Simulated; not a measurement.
# CeB2Os2Ni2HoSi2, a composed functional: a self-consistent calculation at fixed positions

Program: an electronic-structure code (development build), plane waves with its own PAW datasets. The cell is a stack of two films. It was generated, and needn't be a real material.

## Input

Lengths are in Å, energies in eV and positions fractional. Keys for the starting density, mixing and convergence are left out.

```yaml
crystal:
  lattice:
    - [5.447479, -0.005232, -0.006945]
    - [1.40963, -3.660733, -0.002024]
    - [-0.010708, 0.000533, 8.355649]
  atoms:
    - { symbol: Ce, position: [0.04868, 0.60012, 0.194907] }
    - { symbol: B, position: [0.421305, 0.8144, 0.364089] }
    - { symbol: B, position: [0.675268, 0.251215, 0.055774] }
    - { symbol: Os, position: [0.51798, 0.815078, 0.126604] }
    - { symbol: Os, position: [0.5943, 0.282561, 0.310544] }
    - { symbol: Ni, position: [0.817842, 0.660915, 0.605417] }
    - { symbol: Ni, position: [0.925999, 0.075974, 0.794656] }
    - { symbol: Ho, position: [0.349211, 0.373686, 0.695922] }
    - { symbol: Si, position: [0.668511, 0.707751, 0.875503] }
    - { symbol: Si, position: [0.047313, 0.035994, 0.548443] }
kpoints:
  mp_grid: { grid: [4, 5, 2], shift: [0.5, 0.0, 0.5] }
magnetization:
  spin_polarized: false
scf:
  occupations: { method: fermi_dirac, width: 0.094 }
  lower_state_search: "off"
hamiltonian:
  pseudopotentials: { kind: paw }
  xc: { exchange: { pbe: 0.32, rpw86: 0.68 }, correlation: pbe }
basis:
  ecutwfc: 420
```

## Result

- Free energy: -54168.5662 eV per cell, -5416.8566 eV per atom (its zero depends on the PAW datasets)
- Energy extrapolated to zero smearing: -54168.1356 eV per cell
- Valence electrons: 115
- k-points at the start of the run: 20
- Spin: not polarised

Electrons near each atom are the smooth valence density's integral over a sphere (radii in Å: Ce 1.40, B 1.15, Os 1.40, Ni 1.38, Ho 1.40, Si 1.40). The spheres may overlap, only waves up to 11 Å⁻¹ are summed, and the values aren't ionic charges.

| Atom | Electrons |
|---|---|
| Ce 1 | 9.42 |
| B 2 | 3.07 |
| B 3 | 2.93 |
| Os 4 | 15.53 |
| Os 5 | 15.19 |
| Ni 6 | 17.79 |
| Ni 7 | 17.85 |
| Ho 8 | 19.02 |
| Si 9 | 3.79 |
| Si 10 | 3.65 |

Long-wave Fourier components of the smooth valence density, as its integral over the cell times exp(-iG·r), in electrons:

| h k l | d, Å | Re | Im |
|---|---|---|---|
| 0 0 1 | 8.356 | -7.07 | 12.1 |
| 1 0 0 | 5.082 | -6.66 | 16.4 |
| 1 0 -1 | 4.346 | -3.92 | -23.9 |
| 1 0 1 | 4.337 | -1.74 | 18.5 |
| 0 0 2 | 4.178 | -33.3 | -23.7 |
| 1 1 0 | 3.660 | -1.68 | 12.9 |
| 0 1 0 | 3.659 | -6.30 | -1.03 |
| 1 1 -1 | 3.355 | 15.9 | -10.6 |
| 0 1 -1 | 3.352 | 4.28 | 1.27 |
| 0 1 1 | 3.352 | 21.9 | 2.96 |
| 1 1 1 | 3.350 | 0.25 | -7.30 |
| 1 0 -2 | 3.231 | 1.70 | -0.16 |
| 1 0 2 | 3.224 | -1.32 | 9.70 |
| 0 0 3 | 2.785 | 5.16 | -4.14 |

This state isn't known to be the ground state.
